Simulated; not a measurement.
# Fe4Si2O8, PBE +U: a self-consistent calculation at fixed positions

Program: an electronic-structure code (development build), plane waves with its own PAW datasets. The cell matches entry 9005823 of the Crystallography Open Database, at 1.012 times its volume per atom.

## Input

Lengths are in Å, energies in eV and positions fractional. Keys for the starting density, mixing and convergence are left out.

```yaml
crystal:
  lattice:
    - [0.0, 4.14218621, 4.14218621]
    - [4.14218621, 0.0, 4.14218621]
    - [4.14218621, 4.14218621, 0.0]
  atoms:
    - { symbol: Fe, position: [0.625, 0.625, 0.625] }
    - { symbol: Fe, position: [0.125, 0.625, 0.625] }
    - { symbol: Fe, position: [0.625, 0.625, 0.125] }
    - { symbol: Fe, position: [0.625, 0.125, 0.625] }
    - { symbol: Si, position: [0.0, 0.0, 0.0] }
    - { symbol: Si, position: [0.25, 0.25, 0.25] }
    - { symbol: O, position: [0.3658, 0.3658, 0.3658] }
    - { symbol: O, position: [0.3474, 0.8842, 0.8842] }
    - { symbol: O, position: [0.3658, 0.3658, 0.9026] }
    - { symbol: O, position: [0.8842, 0.3474, 0.8842] }
    - { symbol: O, position: [0.9026, 0.3658, 0.3658] }
    - { symbol: O, position: [0.8842, 0.8842, 0.8842] }
    - { symbol: O, position: [0.3658, 0.9026, 0.3658] }
    - { symbol: O, position: [0.8842, 0.8842, 0.3474] }
kpoints:
  mp_grid: { grid: [4, 4, 4], shift: [0.0, 0.0, 0.0] }
magnetization:
  spin_polarized: true
scf:
  occupations: { method: fermi_dirac, width: 0.0178 }
hamiltonian:
  pseudopotentials: { kind: paw }
  xc: pbe
  hubbard:
    projectors: all-electron-ortho-atomic
    sites: [{ species: Fe, l: d, u_eff: 1.07 }]
basis:
  ecutwfc: 420
```

## Result

- Free energy: -23734.9502 eV per cell, -1695.3536 eV per atom (its zero depends on the PAW datasets)
- Energy extrapolated to zero smearing: -23734.9502 eV per cell
- Valence electrons: 120
- k-points at the start of the run: 36 (the crystal's symmetry wasn't imposed)
- Spin: collinear
- Total spin moment of the cell: about 16.0 μB

Electrons near each atom are the smooth valence density's integral over a sphere (radii in Å: Fe 1.40, Si 1.40, O 0.95). The spheres may overlap, only waves up to 11 Å⁻¹ are summed, and the values aren't ionic charges. The spin moments are the program's own, from other spheres that don't overlap.

| Atom | Electrons | Spin moment, μB |
|---|---|---|
| Fe 1 | 15.42 | 3.43 |
| Fe 2 | 15.42 | 3.43 |
| Fe 3 | 15.42 | 3.44 |
| Fe 4 | 15.42 | 3.43 |
| Si 5 | 6.65 | 0.01 |
| Si 6 | 6.65 | 0.01 |
| O 7 | 5.83 | 0.12 |
| O 8 | 5.83 | 0.12 |
| O 9 | 5.83 | 0.13 |
| O 10 | 5.83 | 0.13 |
| O 11 | 5.83 | 0.12 |
| O 12 | 5.83 | 0.12 |
| O 13 | 5.83 | 0.13 |
| O 14 | 5.83 | 0.13 |

Long-wave Fourier components of the smooth valence density, as its integral over the cell times exp(-iG·r), in electrons:

| h k l | d, Å | Re | Im |
|---|---|---|---|
| 0 0 1 | 4.783 | -14.4 | 14.4 |
| 0 1 0 | 4.783 | -14.4 | 14.4 |
| 1 0 0 | 4.783 | -14.4 | 14.4 |
| 1 1 1 | 4.783 | -14.4 | -14.4 |
| 0 1 1 | 4.142 | 0.00 | 0.06 |
| 1 0 1 | 4.142 | 0.00 | -0.03 |
| 1 1 0 | 4.142 | 0.00 | 0.03 |
| 1 2 1 | 2.929 | 2.22 | 0.00 |
| 2 1 1 | 2.929 | 2.18 | 0.00 |
| 0 1 -1 | 2.929 | 2.23 | 0.00 |
| 1 0 -1 | 2.929 | 2.19 | 0.00 |
| 1 1 2 | 2.929 | 2.19 | 0.00 |
| 1 -1 0 | 2.929 | 2.22 | 0.00 |
| 0 1 2 | 2.498 | 15.3 | 15.3 |

This state isn't known to be the ground state.
